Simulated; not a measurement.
# TiSbNi, PBE: a self-consistent calculation at fixed positions

Program: an electronic-structure code (development build), plane waves with its own PAW datasets. The cell is strained, with displaced atoms. It was generated, and needn't be a real material.

## Input

Lengths are in Å, energies in eV and positions fractional. Keys for the starting density, mixing and convergence are left out.

```yaml
crystal:
  lattice:
    - [0.036983, 2.931282, 2.996929]
    - [2.890458, 0.020753, 3.013159]
    - [2.850233, 2.907286, 0.060979]
  atoms:
    - { symbol: Ti, position: [0.224366, 0.249617, 0.270028] }
    - { symbol: Sb, position: [0.484442, 0.511866, 0.516025] }
    - { symbol: Ni, position: [0.03914, 0.018164, 0.969048] }
kpoints:
  mp_grid: { grid: [5, 5, 5], shift: [0.5, 0.5, 0.0] }
magnetization:
  spin_polarized: false
scf:
  occupations: { method: methfessel_paxton, width: 0.0221 }
  lower_state_search: "off"
hamiltonian:
  pseudopotentials: { kind: paw }
  xc: pbe
basis:
  ecutwfc: 420
```

## Result

- Free energy: -14823.2324 eV per cell, -4941.0775 eV per atom (its zero depends on the PAW datasets)
- Energy extrapolated to zero smearing: -14823.2323 eV per cell
- Valence electrons: 45
- k-points at the start of the run: 63
- Spin: not polarised

Electrons near each atom are the smooth valence density's integral over a sphere (radii in Å: Ti 1.40, Sb 1.40, Ni 1.38). The spheres may overlap, only waves up to 11 Å⁻¹ are summed, and the values aren't ionic charges.

| Atom | Electrons |
|---|---|
| Ti 1 | 11.54 |
| Sb 2 | 13.56 |
| Ni 3 | 17.80 |

Long-wave Fourier components of the smooth valence density, as its integral over the cell times exp(-iG·r), in electrons:

| h k l | d, Å | Re | Im |
|---|---|---|---|
| 1 1 1 | 3.406 | 4.11 | 6.42 |
| 0 1 0 | 3.375 | 4.57 | -8.90 |
| 1 0 0 | 3.349 | 5.52 | -12.3 |
| 0 0 1 | 3.313 | 3.42 | -4.07 |
| 1 1 0 | 2.974 | 14.3 | -5.81 |
| 1 0 1 | 2.909 | 14.9 | -0.97 |
| 0 1 1 | 2.851 | 14.6 | 0.46 |
| 2 1 1 | 2.095 | 21.2 | -3.22 |
| 1 2 1 | 2.086 | 21.6 | -3.72 |
| 0 1 -1 | 2.064 | 21.2 | -2.47 |
| 1 -1 0 | 2.038 | 21.4 | 0.41 |
| 1 1 2 | 2.035 | 21.4 | -1.18 |
| 1 0 -1 | 2.031 | 20.2 | -1.96 |
| 2 2 1 | 1.803 | 4.01 | -8.57 |

This state isn't known to be the ground state.
